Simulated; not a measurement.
# B2N2, a composed functional: a self-consistent calculation at fixed positions

Program: an electronic-structure code (development build), plane waves with its own PAW datasets. The cell matches entry 1010602 of the Crystallography Open Database, at 1.006 times its volume per atom.

## Input

Lengths are in Å, energies in eV and positions fractional. Keys for the starting density, mixing and convergence are left out.

```yaml
crystal:
  lattice:
    - [2.51486304, 0.0, 0.0]
    - [-1.25743152, 2.1779315, 0.0]
    - [0.0, 0.0, 6.70296164]
  atoms:
    - { symbol: B, position: [0.0, 0.0, 0.5] }
    - { symbol: B, position: [0.3333, 0.6667, 0.0] }
    - { symbol: "N", position: [0.0, 0.0, 0.0] }
    - { symbol: "N", position: [0.6667, 0.3333, 0.5] }
kpoints:
  mp_grid: { grid: [8, 8, 3], shift: [0.0, 0.0, 0.0] }
magnetization:
  spin_polarized: false
scf:
  occupations: { method: tetrahedron }
  lower_state_search: "off"
hamiltonian:
  pseudopotentials: { kind: paw }
  xc: { exchange: { slater: 0.19, pbe: 0.81 }, correlation: pbesol }
basis:
  ecutwfc: 420
```

## Result

- Free energy: -1078.0955 eV per cell, -269.5239 eV per atom (its zero depends on the PAW datasets)
- Valence electrons: 16
- k-points at the start of the run: 42
- Spin: not polarised

Electrons near each atom are the smooth valence density's integral over a sphere (radii in Å: B 1.15, N 1.02). The spheres may overlap, only waves up to 11 Å⁻¹ are summed, and the values aren't ionic charges.

| Atom | Electrons |
|---|---|
| B 1 | 4.44 |
| B 2 | 4.44 |
| N 3 | 5.50 |
| N 4 | 5.50 |

Long-wave Fourier components of the smooth valence density, as its integral over the cell times exp(-iG·r), in electrons:

| h k l | d, Å | Re | Im |
|---|---|---|---|
| 0 0 2 | 3.352 | 10.4 | 0.00 |
| 1 -1 0 | 2.178 | 1.57 | -1.62 |
| 0 1 0 | 2.178 | 1.57 | -1.62 |
| 1 0 0 | 2.178 | 1.57 | 1.62 |
| 1 -1 1 | 2.071 | 2.61 | 2.49 |
| 1 -1 -1 | 2.071 | 2.61 | 2.49 |
| 0 1 1 | 2.071 | 2.61 | 2.49 |
| 0 1 -1 | 2.071 | 2.61 | 2.49 |
| 1 0 1 | 2.071 | 2.61 | -2.49 |
| 1 0 -1 | 2.071 | 2.61 | -2.49 |
| 1 -1 2 | 1.826 | 1.11 | -1.22 |
| 1 -1 -2 | 1.826 | 1.11 | -1.22 |
| 0 1 2 | 1.826 | 1.11 | -1.22 |
| 0 1 -2 | 1.826 | 1.11 | -1.22 |

This state isn't known to be the ground state.
